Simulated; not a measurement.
# Ba4Ge2Ni2N2, PBE +U: a self-consistent calculation at fixed positions

Program: an electronic-structure code (development build), plane waves with its own PAW datasets. The cell is a known structure type with other elements put in, at an estimated volume. It was generated, and needn't be a real material.

## Input

Lengths are in Å, energies in eV and positions fractional. Keys for the starting density, mixing and convergence are left out.

```yaml
crystal:
  lattice:
    - [7.092864, 0.0, 0.0]
    - [0.0, 4.119321, 0.0]
    - [-2.947467, 0.0, 8.623588]
  atoms:
    - { symbol: Ba, position: [0.7962, 0.25, 0.0384] }
    - { symbol: Ba, position: [0.2038, 0.75, 0.9616] }
    - { symbol: Ba, position: [0.8108, 0.25, 0.6173] }
    - { symbol: Ba, position: [0.1892, 0.75, 0.3827] }
    - { symbol: Ge, position: [0.3403, 0.25, 0.7034] }
    - { symbol: Ge, position: [0.6597, 0.75, 0.2966] }
    - { symbol: Ni, position: [0.4609, 0.25, 0.2464], spin: 2.0 }
    - { symbol: Ni, position: [0.5391, 0.75, 0.7536], spin: 2.0 }
    - { symbol: "N", position: [0.185, 0.25, 0.174] }
    - { symbol: "N", position: [0.815, 0.75, 0.826] }
kpoints:
  mp_grid: { grid: [3, 5, 2], shift: [0.5, 0.5, 0.0] }
magnetization:
  spin_polarized: true
scf:
  occupations: { method: methfessel_paxton, width: 0.0477 }
hamiltonian:
  pseudopotentials: { kind: paw }
  xc: pbe
  hubbard:
    sites: [{ species: Ni, l: d, u_eff: 5.62 }]
    projectors: all-electron-ortho-atomic
basis:
  ecutwfc: 420
```

## Result

- Free energy: -44834.6127 eV per cell, -4483.4613 eV per atom (its zero depends on the PAW datasets)
- Energy extrapolated to zero smearing: -44834.6128 eV per cell
- Valence electrons: 114
- k-points at the start of the run: 12
- Spin: collinear
- Total spin moment of the cell: about -0.2 μB

Electrons near each atom are the smooth valence density's integral over a sphere (radii in Å: Ba 1.40, Ge 1.40, Ni 1.38, N 1.02). The spheres may overlap, only waves up to 11 Å⁻¹ are summed, and the values aren't ionic charges. The spin moments are the program's own, from other spheres that don't overlap.

| Atom | Electrons | Spin moment, μB |
|---|---|---|
| Ba 1 | 7.43 | -0.02 |
| Ba 2 | 7.43 | -0.02 |
| Ba 3 | 7.40 | -0.03 |
| Ba 4 | 7.40 | -0.03 |
| Ge 5 | 12.87 | -0.17 |
| Ge 6 | 12.87 | -0.17 |
| Ni 7 | 17.81 | 0.65 |
| Ni 8 | 17.81 | 0.65 |
| N 9 | 4.74 | -0.15 |
| N 10 | 4.74 | -0.15 |

Long-wave Fourier components of the smooth valence density, as its integral over the cell times exp(-iG·r), in electrons:

| h k l | d, Å | Re | Im |
|---|---|---|---|
| 0 0 1 | 8.624 | 1.58 | 0.00 |
| 1 0 0 | 6.712 | -32.7 | 0.00 |
| 1 0 -1 | 6.393 | 6.36 | 0.00 |
| 1 0 1 | 4.621 | 3.99 | 0.00 |
| 1 0 -2 | 4.318 | 43.8 | 0.00 |
| 0 0 2 | 4.312 | -44.1 | 0.00 |
| 0 1 1 | 3.717 | -12.1 | 0.00 |
| 0 1 -1 | 3.717 | 12.1 | 0.00 |
| 2 0 -1 | 3.538 | 11.0 | 0.00 |
| 1 1 0 | 3.511 | -15.3 | 0.00 |
| 1 -1 0 | 3.511 | 15.3 | 0.00 |
| 1 1 -1 | 3.463 | -12.3 | 0.00 |
| 1 -1 -1 | 3.463 | 12.3 | 0.00 |
| 2 0 0 | 3.356 | -1.70 | 0.00 |

This state isn't known to be the ground state.
